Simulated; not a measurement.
# BiCuCs2Br6, r2SCAN0: a self-consistent calculation at fixed positions

Program: an electronic-structure code (development build), plane waves with its own PAW datasets. The cell is a known structure type with other elements put in, at an estimated volume. It was generated, and needn't be a real material.

## Input

Lengths are in Å, energies in eV and positions fractional. Keys for the starting density, mixing and convergence are left out.

```yaml
crystal:
  lattice:
    - [0.0, 5.566576, 5.566576]
    - [5.566576, 0.0, 5.566576]
    - [5.566576, 5.566576, 0.0]
  atoms:
    - { symbol: Bi, position: [0.0, 0.0, 0.0] }
    - { symbol: Cu, position: [0.5, 0.5, 0.5] }
    - { symbol: Cs, position: [0.25, 0.25, 0.25] }
    - { symbol: Cs, position: [0.75, 0.75, 0.75] }
    - { symbol: Br, position: [0.25055, 0.74945, 0.25055] }
    - { symbol: Br, position: [0.25055, 0.74945, 0.74945] }
    - { symbol: Br, position: [0.74945, 0.25055, 0.74945] }
    - { symbol: Br, position: [0.74945, 0.25055, 0.25055] }
    - { symbol: Br, position: [0.25055, 0.25055, 0.74945] }
    - { symbol: Br, position: [0.74945, 0.74945, 0.25055] }
kpoints:
  mp_grid: { grid: [2, 2, 2], shift: [0, 0, 0] }
magnetization:
  spin_polarized: false
scf:
  occupations: { method: cold, width: 0.0975 }
hamiltonian:
  pseudopotentials: { kind: paw }
  xc: r2scan0
basis:
  ecutwfc: 500
```

## Result

The hybrid ran on the mesh above. Its free energy and density were then corrected to a 3×3×3 mesh, by adding the change that an r2SCAN run showed between the two meshes.

- Free energy: -47176.7589 eV per cell, -4717.6759 eV per atom (its zero depends on the PAW datasets)
- Valence electrons: 94
- k-points at the start of the run: 3
- Spin: not polarised

Electrons near each atom are the smooth valence density's integral over a sphere (radii in Å: Bi 1.40, Cu 1.40, Cs 1.40, Br 1.40). The spheres may overlap, only waves up to 11 Å⁻¹ are summed, and the values aren't ionic charges.

| Atom | Electrons |
|---|---|
| Bi 1 | 12.59 |
| Cu 2 | 18.05 |
| Cs 3 | 6.68 |
| Cs 4 | 6.68 |
| Br 5 | 6.11 |
| Br 6 | 6.11 |
| Br 7 | 6.11 |
| Br 8 | 6.11 |
| Br 9 | 6.11 |
| Br 10 | 6.11 |

Long-wave Fourier components of the smooth valence density, as its integral over the cell times exp(-iG·r), in electrons:

| h k l | d, Å | Re | Im |
|---|---|---|---|
| 0 0 1 | 6.428 | -5.33 | 0.00 |
| 0 1 0 | 6.428 | -5.33 | 0.00 |
| 1 0 0 | 6.428 | -5.33 | 0.00 |
| 1 1 1 | 6.428 | -5.33 | 0.00 |
| 0 1 1 | 5.567 | 27.7 | 0.00 |
| 1 0 1 | 5.567 | 27.7 | 0.00 |
| 1 1 0 | 5.567 | 27.7 | 0.00 |
| 0 1 -1 | 3.936 | 26.4 | 0.00 |
| 1 0 -1 | 3.936 | 26.4 | 0.00 |
| 1 1 2 | 3.936 | 26.4 | 0.00 |
| 1 2 1 | 3.936 | 26.4 | 0.00 |
| 1 -1 0 | 3.936 | 26.4 | 0.00 |
| 2 1 1 | 3.936 | 26.4 | 0.00 |
| 1 1 -1 | 3.357 | -6.58 | 0.00 |

This state isn't known to be the ground state.
